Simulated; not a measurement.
# EuMo6S8, PBE +U: a self-consistent calculation at fixed positions

Program: an electronic-structure code (development build), plane waves with its own PAW datasets. The cell is strained, with displaced atoms. It was generated, and needn't be a real material.

## Input

Lengths are in Å, energies in eV and positions fractional. Keys for the starting density, mixing and convergence are left out.

```yaml
crystal:
  lattice:
    - [6.514739, 8.1e-05, 5.0e-06]
    - [0.229778, 6.606974, 2.9e-05]
    - [0.094637, 0.092008, 6.643547]
  atoms:
    - { symbol: Eu, position: [0.006962, 0.987158, 0.987132] }
    - { symbol: Mo, position: [0.229564, 0.562949, 0.430584] }
    - { symbol: Mo, position: [0.749055, 0.431637, 0.592276] }
    - { symbol: Mo, position: [0.412163, 0.225609, 0.549039] }
    - { symbol: Mo, position: [0.595152, 0.748589, 0.417573] }
    - { symbol: Mo, position: [0.569569, 0.4349, 0.223153] }
    - { symbol: Mo, position: [0.44169, 0.567108, 0.760454] }
    - { symbol: S, position: [0.106607, 0.352136, 0.71701] }
    - { symbol: S, position: [0.869452, 0.603191, 0.262821] }
    - { symbol: S, position: [0.234336, 0.245198, 0.289673] }
    - { symbol: S, position: [0.752327, 0.753894, 0.760458] }
    - { symbol: S, position: [0.367361, 0.752949, 0.133756] }
    - { symbol: S, position: [0.624361, 0.246982, 0.859545] }
    - { symbol: S, position: [0.745145, 0.121811, 0.37559] }
    - { symbol: S, position: [0.248185, 0.886603, 0.60976] }
kpoints:
  mp_grid: { grid: [3, 3, 3], shift: [0.5, 0.0, 0.5] }
magnetization:
  spin_polarized: false
scf:
  occupations: { method: cold, width: 0.2625 }
hamiltonian:
  pseudopotentials: { kind: paw }
  xc: pbe
  hubbard:
    sites: [{ species: Eu, l: f, u_eff: 4.06 }]
    projectors: all-electron-ortho-atomic
basis:
  ecutwfc: 420
```

## Result

- Free energy: -45722.2525 eV per cell, -3048.1502 eV per atom (its zero depends on the PAW datasets)
- Energy extrapolated to zero smearing: -45722.2539 eV per cell
- Valence electrons: 149
- k-points at the start of the run: 14
- Spin: not polarised

Electrons near each atom are the smooth valence density's integral over a sphere (radii in Å: Eu 1.40, Mo 1.40, S 1.32). The spheres may overlap, only waves up to 11 Å⁻¹ are summed, and the values aren't ionic charges.

| Atom | Electrons |
|---|---|
| Eu 1 | 14.56 |
| Mo 2 | 13.06 |
| Mo 3 | 13.23 |
| Mo 4 | 13.31 |
| Mo 5 | 13.12 |
| Mo 6 | 13.00 |
| Mo 7 | 12.97 |
| S 8 | 5.53 |
| S 9 | 5.70 |
| S 10 | 5.81 |
| S 11 | 5.53 |
| S 12 | 5.50 |
| S 13 | 5.57 |
| S 14 | 5.43 |
| S 15 | 5.44 |

Eigenvalues of the Hubbard occupation matrices (for one spin):

- Eu 1 4f: 0.01 0.01 0.03 0.21 1.00 1.00 1.00

Long-wave Fourier components of the smooth valence density, as its integral over the cell times exp(-iG·r), in electrons:

| h k l | d, Å | Re | Im |
|---|---|---|---|
| 0 0 1 | 6.644 | -29.5 | 0.39 |
| 0 1 0 | 6.606 | -27.5 | -0.12 |
| 1 0 0 | 6.510 | -25.9 | 1.12 |
| 1 1 0 | 4.719 | 23.7 | -2.65 |
| 0 1 1 | 4.717 | 26.6 | 4.48 |
| 1 0 1 | 4.682 | 22.0 | 4.04 |
| 0 1 -1 | 4.652 | 18.3 | 2.16 |
| 1 0 -1 | 4.618 | 19.9 | 0.84 |
| 1 -1 0 | 4.559 | 23.9 | -3.65 |
| 1 1 1 | 3.884 | 21.8 | 2.47 |
| 1 1 -1 | 3.812 | 17.3 | -2.94 |
| 1 -1 1 | 3.759 | 12.6 | -0.36 |
| 1 -1 -1 | 3.759 | 9.68 | -1.61 |
| 0 0 2 | 3.322 | 2.00 | 2.26 |

A later search on this cell and these settings reached a state 1.7 meV per atom lower, so the state above isn't the ground state.
